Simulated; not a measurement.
# Cr2Fe2O6, PBE +U: a self-consistent calculation at fixed positions

Program: an electronic-structure code (development build), plane waves with its own PAW datasets. The cell is a known structure type with other elements put in, at an estimated volume. It was generated, and needn't be a real material.

## Input

Lengths are in Å, energies in eV and positions fractional. Keys for the starting density, mixing and convergence are left out.

```yaml
crystal:
  lattice:
    - [4.9911429, 0.0, 0.0]
    - [2.49557194, -4.77314376, 0.0]
    - [0.0, 0.0, -5.0358851]
  atoms:
    - { symbol: Cr, position: [0.4267, 0.1466, 0.0], spin: 3.0 }
    - { symbol: Cr, position: [0.5733, 0.8534, 0.5], spin: 3.0 }
    - { symbol: Fe, position: [0.0686, 0.8628, 0.989], spin: 4.0 }
    - { symbol: Fe, position: [0.9314, 0.1372, 0.489], spin: 4.0 }
    - { symbol: O, position: [0.2333, 0.01, 0.736] }
    - { symbol: O, position: [0.7667, 0.99, 0.236] }
    - { symbol: O, position: [0.7567, 0.01, 0.736] }
    - { symbol: O, position: [0.2433, 0.99, 0.236] }
    - { symbol: O, position: [0.233, 0.534, 0.975] }
    - { symbol: O, position: [0.767, 0.466, 0.475] }
kpoints:
  mp_grid: { grid: [4, 4, 4], shift: [0.0, 0.5, 0.0] }
magnetization:
  spin_polarized: true
scf:
  occupations: { method: fermi_dirac }
hamiltonian:
  pseudopotentials: { kind: paw }
  xc: pbe
  hubbard:
    projectors: all-electron-ortho-atomic
    sites: [{ species: Cr, l: d, u: 3.77, j: 0.98 }]
basis:
  ecutwfc: 420
```

## Result

- Free energy: -19114.1128 eV per cell, -1911.4113 eV per atom (its zero depends on the PAW datasets)
- Energy extrapolated to zero smearing: -19114.0643 eV per cell
- Valence electrons: 96
- k-points at the start of the run: 32 (the crystal's symmetry wasn't imposed)
- Spin: collinear
- Total spin moment of the cell: about 0.1 μB

Electrons near each atom are the smooth valence density's integral over a sphere (radii in Å: Cr 1.40, Fe 1.40, O 0.95). The spheres may overlap, only waves up to 11 Å⁻¹ are summed, and the values aren't ionic charges. The spin moments are the program's own, from other spheres that don't overlap.

| Atom | Electrons | Spin moment, μB |
|---|---|---|
| Cr 1 | 14.28 | -1.79 |
| Cr 2 | 14.28 | -1.79 |
| Fe 3 | 18.15 | 1.64 |
| Fe 4 | 18.15 | 1.64 |
| O 5 | 5.87 | 0.00 |
| O 6 | 5.87 | 0.00 |
| O 7 | 5.87 | 0.00 |
| O 8 | 5.87 | 0.00 |
| O 9 | 5.87 | 0.20 |
| O 10 | 5.87 | 0.20 |

Long-wave Fourier components of the smooth valence density, as its integral over the cell times exp(-iG·r), in electrons:

| h k l | d, Å | Re | Im |
|---|---|---|---|
| 0 1 0 | 4.773 | 42.5 | 0.00 |
| 1 1 0 | 4.423 | 6.77 | 0.00 |
| 1 0 0 | 4.423 | 6.77 | 0.00 |
| 0 1 1 | 3.464 | -0.38 | 4.51 |
| 0 1 -1 | 3.464 | 0.38 | 4.51 |
| 1 1 1 | 3.323 | -2.13 | 28.1 |
| 1 1 -1 | 3.323 | 2.13 | 28.1 |
| 1 0 1 | 3.323 | 2.13 | -28.1 |
| 1 0 -1 | 3.323 | -2.13 | -28.1 |
| 1 2 0 | 2.683 | 1.11 | 0.00 |
| 1 -1 0 | 2.683 | 1.11 | 0.00 |
| 0 0 2 | 2.518 | 28.4 | 2.41 |
| 2 1 0 | 2.496 | 28.7 | 0.00 |
| 0 2 0 | 2.387 | 14.6 | 0.00 |

This state isn't known to be the ground state.
